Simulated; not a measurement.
# Rh4Ge4Lu4, PBEsol: a self-consistent calculation at fixed positions

Program: an electronic-structure code (development build), plane waves with its own PAW datasets. The cell is a slab in vacuum. It was generated, and needn't be a real material.

## Input

Lengths are in Å, energies in eV and positions fractional. Keys for the starting density, mixing and convergence are left out.

```yaml
crystal:
  lattice:
    - [8.234469, 0.0, 0.0]
    - [-2.059712, 8.27649, 0.0]
    - [0.0, 0.0, 19.32742492]
  atoms:
    - { symbol: Rh, position: [0.245051, 0.485561, 0.48931531] }
    - { symbol: Rh, position: [0.387633, 0.024015, 0.46502684] }
    - { symbol: Rh, position: [0.710396, 0.891809, 0.47174599] }
    - { symbol: Rh, position: [0.853629, 0.424517, 0.43978958] }
    - { symbol: Ge, position: [0.979374, 0.461542, 0.55503336] }
    - { symbol: Ge, position: [0.899469, 0.935681, 0.56021043] }
    - { symbol: Ge, position: [0.43095, 0.806211, 0.52453568] }
    - { symbol: Ge, position: [0.353294, 0.285354, 0.53504671] }
    - { symbol: Lu, position: [0.676467, 0.150143, 0.55248447] }
    - { symbol: Lu, position: [0.092718, 0.747406, 0.48004563] }
    - { symbol: Lu, position: [0.03046, 0.14952, 0.45345915] }
    - { symbol: Lu, position: [0.657056, 0.53731, 0.53629297] }
kpoints:
  mp_grid: { grid: [3, 2, 1], shift: [0.0, 0.0, 0.0] }
magnetization:
  spin_polarized: false
scf:
  occupations: { method: fermi_dirac }
  lower_state_search: "off"
hamiltonian:
  pseudopotentials: { kind: paw }
  xc: pbesol
efield:
  axis: 3
  dipole_correction: true
  amplitude: 0.036
basis:
  ecutwfc: 420
```

## Result

- Free energy: -100809.5224 eV per cell, -8400.7935 eV per atom (its zero depends on the PAW datasets)
- Energy extrapolated to zero smearing: -100809.3595 eV per cell
- Valence electrons: 224
- k-points at the start of the run: 4
- Spin: not polarised

Electrons near each atom are the smooth valence density's integral over a sphere (radii in Å: Rh 1.40, Ge 1.40, Lu 1.40). The spheres may overlap, only waves up to 11 Å⁻¹ are summed, and the values aren't ionic charges.

| Atom | Electrons |
|---|---|
| Rh 1 | 16.22 |
| Rh 2 | 16.16 |
| Rh 3 | 16.29 |
| Rh 4 | 16.12 |
| Ge 5 | 12.98 |
| Ge 6 | 13.05 |
| Ge 7 | 13.08 |
| Ge 8 | 12.98 |
| Lu 9 | 22.81 |
| Lu 10 | 22.82 |
| Lu 11 | 22.74 |
| Lu 12 | 22.75 |

Long-wave Fourier components of the smooth valence density, as the integral over the cell of the density times exp(-iG·r), in electrons:

| h k l | d, Å | Re | Im |
|---|---|---|---|
| 0 0 1 | 19.327 | -214 | 4.34 |
| 0 0 2 | 9.664 | 186 | -7.72 |
| 0 1 0 | 8.277 | 3.42 | -8.52 |
| 1 0 0 | 7.991 | 17.0 | 18.2 |
| 0 1 1 | 7.608 | -2.15 | 2.94 |
| 0 1 -1 | 7.608 | -3.99 | 10.3 |
| 1 0 1 | 7.385 | -25.1 | -25.9 |
| 1 0 -1 | 7.385 | -5.07 | -5.25 |
| 1 -1 0 | 6.600 | -16.2 | 4.11 |
| 0 0 3 | 6.442 | -146 | 9.45 |
| 0 1 2 | 6.286 | 0.05 | 6.30 |
| 0 1 -2 | 6.286 | 4.03 | -8.82 |
| 1 -1 1 | 6.246 | 16.2 | -2.98 |
| 1 -1 -1 | 6.246 | 14.0 | -4.93 |

This state isn't known to be the ground state.
